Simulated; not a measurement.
# Ag7Te4, a composed functional: a self-consistent calculation at fixed positions

Program: an electronic-structure code (development build), plane waves with its own PAW datasets. The cell is a crystal's, with a point defect. It was generated, and needn't be a real material.

## Input

Lengths are in Å, energies in eV and positions fractional. Keys for the starting density, mixing and convergence are left out.

```yaml
crystal:
  lattice:
    - [3.027101, -0.281179, 7.527799]
    - [-0.112648, 4.517409, -0.121761]
    - [-7.732674, 0.205833, -0.075568]
  atoms:
    - { symbol: Ag, position: [0.117463, 0.632594, 0.123891] }
    - { symbol: Ag, position: [0.630248, 0.789755, 0.663302] }
    - { symbol: Ag, position: [0.864967, 0.367934, 0.851365] }
    - { symbol: Ag, position: [0.997529, 0.78321, 0.667837] }
    - { symbol: Ag, position: [0.498202, 0.341276, 0.828945] }
    - { symbol: Ag, position: [0.038412, 0.133903, 0.3426] }
    - { symbol: Ag, position: [0.489701, 0.672843, 0.166734] }
    - { symbol: Te, position: [0.242338, 0.175914, 0.980423] }
    - { symbol: Te, position: [0.25612, 0.637789, 0.538115] }
    - { symbol: Te, position: [0.765408, 0.885814, 0.032147] }
    - { symbol: Te, position: [0.749116, 0.335579, 0.482678] }
kpoints:
  mp_grid: { grid: [3, 4, 3], shift: [0.5, 0.0, 0.5] }
magnetization:
  spin_polarized: false
scf:
  occupations: { method: fermi_dirac }
  lower_state_search: "off"
hamiltonian:
  pseudopotentials: { kind: paw }
  xc: { exchange: r2scan, correlation: pbesol }
basis:
  ecutwfc: 500
```

## Result

- Free energy: -81304.8916 eV per cell, -7391.3538 eV per atom (its zero depends on the PAW datasets)
- Energy extrapolated to zero smearing: -81304.8256 eV per cell
- Valence electrons: 197
- k-points at the start of the run: 19
- Spin: not polarised

Electrons near each atom are the smooth valence density's integral over a sphere (radii in Å: Ag 1.40, Te 1.40). The spheres may overlap, only waves up to 11 Å⁻¹ are summed, and the values aren't ionic charges.

| Atom | Electrons |
|---|---|
| Ag 1 | 18.10 |
| Ag 2 | 18.12 |
| Ag 3 | 18.24 |
| Ag 4 | 18.05 |
| Ag 5 | 18.06 |
| Ag 6 | 17.99 |
| Ag 7 | 17.94 |
| Te 8 | 14.14 |
| Te 9 | 14.17 |
| Te 10 | 14.20 |
| Te 11 | 14.15 |

Long-wave Fourier components of the smooth valence density, as the integral over the cell of the density times exp(-iG·r), in electrons:

| h k l | d, Å | Re | Im |
|---|---|---|---|
| 1 0 0 | 7.490 | 13.6 | 8.87 |
| 0 0 1 | 7.144 | 12.6 | 18.3 |
| 1 0 -1 | 6.566 | 14.4 | 3.25 |
| 0 1 0 | 4.508 | -18.8 | 15.3 |
| 1 0 1 | 4.401 | -31.2 | -13.9 |
| 2 0 -1 | 4.002 | 14.4 | 12.7 |
| 1 -1 0 | 3.957 | 8.75 | 10.9 |
| 0 1 1 | 3.861 | 1.64 | -14.7 |
| 1 -1 -1 | 3.848 | -18.5 | -1.29 |
| 1 0 -2 | 3.842 | 13.8 | -14.1 |
| 1 1 0 | 3.775 | 15.9 | -0.78 |
| 0 1 -1 | 3.766 | -6.79 | -1.14 |
| 2 0 0 | 3.745 | 10.4 | -16.7 |
| 1 1 -1 | 3.598 | -7.23 | 18.4 |

This state isn't known to be the ground state.
